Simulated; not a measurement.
# FePbF3, LDA with spin-orbit coupling: a self-consistent calculation at fixed positions

Program: an electronic-structure code (development build), plane waves with its own PAW datasets. The cell is a known structure type with other elements put in, then strained and with its atoms displaced. It was generated, and needn't be a real material.

## Input

Lengths are in Å, energies in eV and positions fractional. Keys for the starting density, mixing and convergence are left out.

```yaml
crystal:
  lattice:
    - [4.053933, 0.026983, -0.133378]
    - [0.026983, 3.927645, 0.0287]
    - [-0.133378, 0.0287, 4.097819]
  atoms:
    - { symbol: Fe, position: [0.998581, 0.035062, 0.00641] }
    - { symbol: Pb, position: [0.525061, 0.493949, 0.475465] }
    - { symbol: F, position: [0.445577, 0.989709, 0.044141] }
    - { symbol: F, position: [0.002087, 0.490587, 0.000413] }
    - { symbol: F, position: [0.999628, 0.989645, 0.498782] }
kpoints:
  mp_grid: { grid: [5, 5, 5], shift: [0.5, 0.5, 0.0] }
magnetization:
  noncollinear: true
  spin_orbit: true
scf:
  occupations: { method: fermi_dirac }
hamiltonian:
  pseudopotentials: { kind: paw_fr }
  xc: lda
basis:
  ecutwfc: 420
```

## Result

- Free energy: -18438.4153 eV per cell, -3687.6831 eV per atom (its zero depends on the PAW datasets)
- Energy extrapolated to zero smearing: -18438.3065 eV per cell
- Valence electrons: 51
- k-points at the start of the run: 63
- Spin: spinor wavefunctions, with every site's spin moment under 0.01 μB

Electrons near each atom are the smooth valence density's integral over a sphere (radii in Å: Fe 1.40, Pb 1.40, F 0.96). The spheres may overlap, only waves up to 11 Å⁻¹ are summed, and the values aren't ionic charges.

| Atom | Electrons |
|---|---|
| Fe 1 | 16.41 |
| Pb 2 | 11.85 |
| F 3 | 6.71 |
| F 4 | 6.73 |
| F 5 | 6.66 |

Long-wave Fourier components of the smooth valence density, as its integral over the cell times exp(-iG·r), in electrons:

| h k l | d, Å | Re | Im |
|---|---|---|---|
| 0 0 1 | 4.091 | 9.45 | -3.71 |
| 1 0 0 | 4.047 | 10.1 | -0.49 |
| 0 1 0 | 3.927 | 9.29 | -2.75 |
| 1 0 -1 | 2.976 | 14.0 | -4.86 |
| 0 1 1 | 2.854 | 12.3 | -3.32 |
| 1 1 0 | 2.839 | 13.0 | -5.14 |
| 0 1 -1 | 2.812 | 12.2 | -1.65 |
| 1 -1 0 | 2.799 | 12.5 | -0.21 |
| 1 0 1 | 2.787 | 12.6 | -0.84 |
| 1 -1 -1 | 2.373 | -9.04 | 2.76 |
| 1 1 -1 | 2.372 | -8.62 | -3.64 |
| 1 1 1 | 2.295 | -9.62 | -3.72 |
| 1 -1 1 | 2.252 | -9.25 | 2.57 |
| 0 0 2 | 2.045 | 24.3 | -1.44 |

A later search on this cell and these settings reached a state 182 meV per atom lower, so the state above isn't the ground state.
